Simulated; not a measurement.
# SmB6, r2SCAN: a self-consistent calculation at fixed positions

Program: an electronic-structure code (development build), plane waves with its own PAW datasets. The cell matches entry 2104762 of the Crystallography Open Database, at 1.009 times its volume per atom.

## Input

Lengths are in Å, energies in eV and positions fractional. Keys for the starting density, mixing and convergence are left out.

```yaml
crystal:
  lattice:
    - [4.1445508, 0.0, 0.0]
    - [0.0, 4.1445508, 0.0]
    - [0.0, 0.0, 4.1445508]
  atoms:
    - { symbol: Sm, position: [0.5, 0.5, 0.5], spin: 5.0 }
    - { symbol: B, position: [0.0, 0.0, 0.2994], spin: 0.0 }
    - { symbol: B, position: [0.0, 0.0, 0.7006], spin: 0.0 }
    - { symbol: B, position: [0.2994, 0.0, 0.0], spin: 0.0 }
    - { symbol: B, position: [0.7006, 0.0, 0.0], spin: 0.0 }
    - { symbol: B, position: [0.0, 0.2994, 0.0], spin: 0.0 }
    - { symbol: B, position: [0.0, 0.7006, 0.0], spin: 0.0 }
kpoints:
  mp_grid: { grid: [4, 4, 4], shift: [0.5, 0.5, 0.5] }
magnetization:
  spin_polarized: true
scf:
  occupations: { method: fermi_dirac, width: 0.026 }
hamiltonian:
  pseudopotentials: { kind: paw }
  xc: r2scan
basis:
  ecutwfc: 500
```

## Result

- Free energy: -9201.5381 eV per cell, -1314.5054 eV per atom (its zero depends on the PAW datasets)
- Energy extrapolated to zero smearing: -9201.5339 eV per cell
- Valence electrons: 34
- k-points at the start of the run: 4
- Spin: collinear
- Total spin moment of the cell: about 5.9 μB

Electrons near each atom are the smooth valence density's integral over a sphere (radii in Å: Sm 1.40, B 1.15). The spheres may overlap, only waves up to 11 Å⁻¹ are summed, and the values aren't ionic charges. The spin moments are the program's own, from other spheres that don't overlap.

| Atom | Electrons | Spin moment, μB |
|---|---|---|
| Sm 1 | 13.71 | 5.66 |
| B 2 | 3.60 | 0.00 |
| B 3 | 3.60 | 0.00 |
| B 4 | 3.60 | 0.00 |
| B 5 | 3.60 | 0.00 |
| B 6 | 3.60 | 0.00 |
| B 7 | 3.60 | 0.00 |

Long-wave Fourier components of the smooth valence density, as its integral over the cell times exp(-iG·r), in electrons:

| h k l | d, Å | Re | Im |
|---|---|---|---|
| 0 0 1 | 4.145 | -4.26 | 0.00 |
| 0 1 0 | 4.145 | -4.26 | 0.00 |
| 1 0 0 | 4.145 | -4.26 | 0.00 |
| 0 1 1 | 2.931 | 9.60 | 0.00 |
| 0 1 -1 | 2.931 | 9.60 | 0.00 |
| 1 0 1 | 2.931 | 9.60 | 0.00 |
| 1 0 -1 | 2.931 | 9.60 | 0.00 |
| 1 1 0 | 2.931 | 9.60 | 0.00 |
| 1 -1 0 | 2.931 | 9.60 | 0.00 |
| 1 1 1 | 2.393 | -8.63 | 0.00 |
| 1 1 -1 | 2.393 | -8.63 | 0.00 |
| 1 -1 1 | 2.393 | -8.63 | 0.00 |
| 1 -1 -1 | 2.393 | -8.63 | 0.00 |
| 0 0 2 | 2.072 | 6.99 | 0.00 |

This state isn't known to be the ground state. An open f shell has many self-consistent states, and a run often ends in a higher one.
